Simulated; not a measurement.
# CaMg2Sb2, a composed functional: a self-consistent calculation at fixed positions

Program: an electronic-structure code (development build), plane waves with its own PAW datasets. The cell is a known structure type with other elements put in, at an estimated volume. It was generated, and needn't be a real material.

## Input

Lengths are in Å, energies in eV and positions fractional. Keys for the starting density, mixing and convergence are left out.

```yaml
crystal:
  lattice:
    - [4.664736, 0.0, 0.0]
    - [-2.332368, 4.039783, 0.0]
    - [0.0, 0.0, 7.555854]
  atoms:
    - { symbol: Ca, position: [0.0, 0.0, 0.0] }
    - { symbol: Mg, position: [0.3333, 0.6667, 0.6301] }
    - { symbol: Mg, position: [0.6667, 0.3333, 0.3699] }
    - { symbol: Sb, position: [0.3333, 0.6667, 0.2413] }
    - { symbol: Sb, position: [0.6667, 0.3333, 0.7587] }
kpoints:
  mp_grid: { grid: [5, 5, 3], shift: [0.0, 0.0, 0.5] }
magnetization:
  spin_polarized: false
scf:
  occupations: { method: fermi_dirac }
  lower_state_search: "off"
hamiltonian:
  pseudopotentials: { kind: paw }
  xc:
    exchange: { pbe: { weight: 1.0, kappa: 0.733, mu: 0.1443 } }
    correlation: { pbe: { weight: 1.0, beta: 0.0796 } }
basis:
  ecutwfc: 420
```

## Result

- Free energy: -18445.9129 eV per cell, -3689.1826 eV per atom (its zero depends on the PAW datasets)
- Energy extrapolated to zero smearing: -18445.9123 eV per cell
- Valence electrons: 60
- k-points at the start of the run: 24
- Spin: not polarised

Electrons near each atom are the smooth valence density's integral over a sphere (radii in Å: Ca 1.40, Mg 1.40, Sb 1.40). The spheres may overlap, only waves up to 11 Å⁻¹ are summed, and the values aren't ionic charges.

| Atom | Electrons |
|---|---|
| Ca 1 | 8.37 |
| Mg 2 | 8.87 |
| Mg 3 | 8.87 |
| Sb 4 | 13.24 |
| Sb 5 | 13.24 |

Long-wave Fourier components of the smooth valence density, as its integral over the cell times exp(-iG·r), in electrons:

| h k l | d, Å | Re | Im |
|---|---|---|---|
| 0 0 1 | 7.556 | -2.33 | 0.00 |
| 1 0 0 | 4.040 | -12.1 | 0.00 |
| 0 1 0 | 4.040 | -12.1 | 0.00 |
| 1 -1 0 | 4.040 | -12.1 | 0.00 |
| 0 0 2 | 3.778 | -15.4 | 0.00 |
| 1 0 1 | 3.563 | 2.91 | 0.00 |
| 1 0 -1 | 3.563 | 19.0 | 0.00 |
| 0 1 1 | 3.563 | 19.0 | 0.00 |
| 0 1 -1 | 3.563 | 2.91 | 0.00 |
| 1 -1 1 | 3.563 | 19.0 | 0.00 |
| 1 -1 -1 | 3.563 | 2.91 | 0.00 |
| 0 1 2 | 2.759 | 27.1 | 0.00 |
| 0 1 -2 | 2.759 | 0.53 | 0.00 |
| 1 0 2 | 2.759 | 0.53 | 0.00 |

This state isn't known to be the ground state.
